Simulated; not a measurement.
# Sr4Pd4Tl2, a composed functional: a self-consistent calculation at fixed positions

Program: an electronic-structure code (development build), plane waves with its own PAW datasets. The cell is a known structure type with other elements put in, then strained and with its atoms displaced. It was generated, and needn't be a real material.

## Input

Lengths are in Å, energies in eV and positions fractional. Keys for the starting density, mixing and convergence are left out.

```yaml
crystal:
  lattice:
    - [-0.01848, 6.27736, -0.20264]
    - [5.244079, -3.154736, 0.013025]
    - [2.097012, 0.264968, -8.013538]
  atoms:
    - { symbol: Sr, position: [0.498184, 0.706001, 0.642301] }
    - { symbol: Sr, position: [0.786033, 0.334532, 0.817182] }
    - { symbol: Sr, position: [0.537423, 0.290409, 0.351377] }
    - { symbol: Sr, position: [0.189356, 0.675935, 0.137785] }
    - { symbol: Pd, position: [0.273195, 0.257128, 0.031199] }
    - { symbol: Pd, position: [0.959687, 0.721698, 0.521887] }
    - { symbol: Pd, position: [0.709141, 0.719451, 0.997461] }
    - { symbol: Pd, position: [0.969286, 0.260845, 0.494928] }
    - { symbol: Tl, position: [0.141487, 0.996994, 0.761421] }
    - { symbol: Tl, position: [0.852557, 0.971072, 0.247507] }
kpoints:
  mp_grid: { grid: [4, 4, 3], shift: [0.5, 0.5, 0.0] }
magnetization:
  spin_polarized: false
scf:
  occupations: { method: fermi_dirac }
  lower_state_search: "off"
hamiltonian:
  pseudopotentials: { kind: paw }
  xc: { exchange: b88, correlation: none }
basis:
  ecutwfc: 420
```

## Result

- Free energy: -64426.2054 eV per cell, -6442.6205 eV per atom (its zero depends on the PAW datasets)
- Energy extrapolated to zero smearing: -64426.1301 eV per cell
- Valence electrons: 138
- k-points at the start of the run: 24
- Spin: not polarised

Electrons near each atom are the smooth valence density's integral over a sphere (radii in Å: Sr 1.40, Pd 1.40, Tl 1.40). The spheres may overlap, only waves up to 11 Å⁻¹ are summed, and the values aren't ionic charges.

| Atom | Electrons |
|---|---|
| Sr 1 | 8.08 |
| Sr 2 | 8.12 |
| Sr 3 | 8.06 |
| Sr 4 | 8.05 |
| Pd 5 | 17.32 |
| Pd 6 | 17.32 |
| Pd 7 | 17.30 |
| Pd 8 | 17.25 |
| Tl 9 | 11.42 |
| Tl 10 | 11.48 |

Long-wave Fourier components of the smooth valence density, as its integral over the cell times exp(-iG·r), in electrons:

| h k l | d, Å | Re | Im |
|---|---|---|---|
| 0 0 1 | 7.964 | -0.57 | -0.15 |
| 1 -1 0 | 5.378 | 30.1 | -4.09 |
| 1 0 0 | 5.268 | 26.8 | 8.80 |
| 0 1 0 | 5.041 | 2.10 | 1.71 |
| 0 1 1 | 4.899 | -4.77 | 0.80 |
| 1 0 1 | 4.856 | -21.9 | -7.89 |
| 1 -1 -1 | 4.649 | 16.3 | 1.87 |
| 1 -1 1 | 4.287 | 32.0 | -4.09 |
| 1 0 -1 | 4.043 | -25.2 | -10.3 |
| 0 0 2 | 3.982 | 28.5 | -8.43 |
| 0 1 -1 | 3.819 | 3.99 | 2.41 |
| 0 1 2 | 3.639 | -1.62 | 3.49 |
| 1 0 2 | 3.528 | -2.19 | 0.81 |
| 1 -1 -2 | 3.343 | 7.53 | 6.11 |

This state isn't known to be the ground state.
